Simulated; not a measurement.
# Ta2Cu2N4, PBE: a self-consistent calculation at fixed positions

Program: an electronic-structure code (development build), plane waves with its own PAW datasets. The cell is strained, with displaced atoms. It was generated, and needn't be a real material.

## Input

Lengths are in Å, energies in eV and positions fractional. Keys for the starting density, mixing and convergence are left out.

```yaml
crystal:
  lattice:
    - [4.756529, 2.826121, -0.074325]
    - [-1.524748, 2.72088, 0.048759]
    - [1.47144, 0.980543, 5.811946]
  atoms:
    - { symbol: Ta, position: [0.047746, 0.518428, 0.479876] }
    - { symbol: Ta, position: [0.45216, 0.997788, 0.513072] }
    - { symbol: Cu, position: [0.999682, 0.935663, 0.966877] }
    - { symbol: Cu, position: [0.498384, 0.504224, 0.986405] }
    - { symbol: "N", position: [0.38603, 0.535401, 0.347753] }
    - { symbol: "N", position: [0.898835, 0.029947, 0.329543] }
    - { symbol: "N", position: [0.102873, 0.012271, 0.629402] }
    - { symbol: "N", position: [0.602175, 0.545798, 0.639187] }
kpoints:
  mp_grid: { grid: [4, 6, 3], shift: [0.5, 0.0, 0.5] }
magnetization:
  spin_polarized: false
scf:
  occupations: { method: fermi_dirac }
  lower_state_search: "off"
hamiltonian:
  pseudopotentials: { kind: paw }
  xc: pbe
basis:
  ecutwfc: 420
```

## Result

- Free energy: -34649.7584 eV per cell, -4331.2198 eV per atom (its zero depends on the PAW datasets)
- Energy extrapolated to zero smearing: -34649.7569 eV per cell
- Valence electrons: 84
- k-points at the start of the run: 36
- Spin: not polarised

Electrons near each atom are the smooth valence density's integral over a sphere (radii in Å: Ta 1.40, Cu 1.40, N 1.02). The spheres may overlap, only waves up to 11 Å⁻¹ are summed, and the values aren't ionic charges.

| Atom | Electrons |
|---|---|
| Ta 1 | 12.60 |
| Ta 2 | 12.51 |
| Cu 3 | 18.40 |
| Cu 4 | 18.35 |
| N 5 | 5.43 |
| N 6 | 4.89 |
| N 7 | 5.53 |
| N 8 | 5.06 |

Long-wave Fourier components of the smooth valence density, as its integral over the cell times exp(-iG·r), in electrons:

| h k l | d, Å | Re | Im |
|---|---|---|---|
| 0 0 1 | 5.833 | 2.79 | 3.68 |
| 1 0 0 | 5.315 | 0.24 | -6.32 |
| 1 0 1 | 4.617 | -0.45 | 5.40 |
| 1 0 -1 | 3.478 | 0.05 | 5.09 |
| 0 1 0 | 3.117 | -0.98 | 7.97 |
| 1 0 2 | 2.921 | -0.85 | 1.20 |
| 0 0 2 | 2.917 | 36.0 | 8.14 |
| 0 1 1 | 2.786 | -2.92 | 6.97 |
| 2 0 1 | 2.719 | 25.2 | 5.13 |
| 0 1 -1 | 2.713 | 0.22 | 1.89 |
| 1 1 0 | 2.707 | 25.8 | 3.93 |
| 1 -1 0 | 2.671 | 25.0 | -3.33 |
| 2 0 0 | 2.657 | 39.6 | 0.38 |
| 1 1 1 | 2.631 | 35.4 | 8.46 |

This state isn't known to be the ground state.
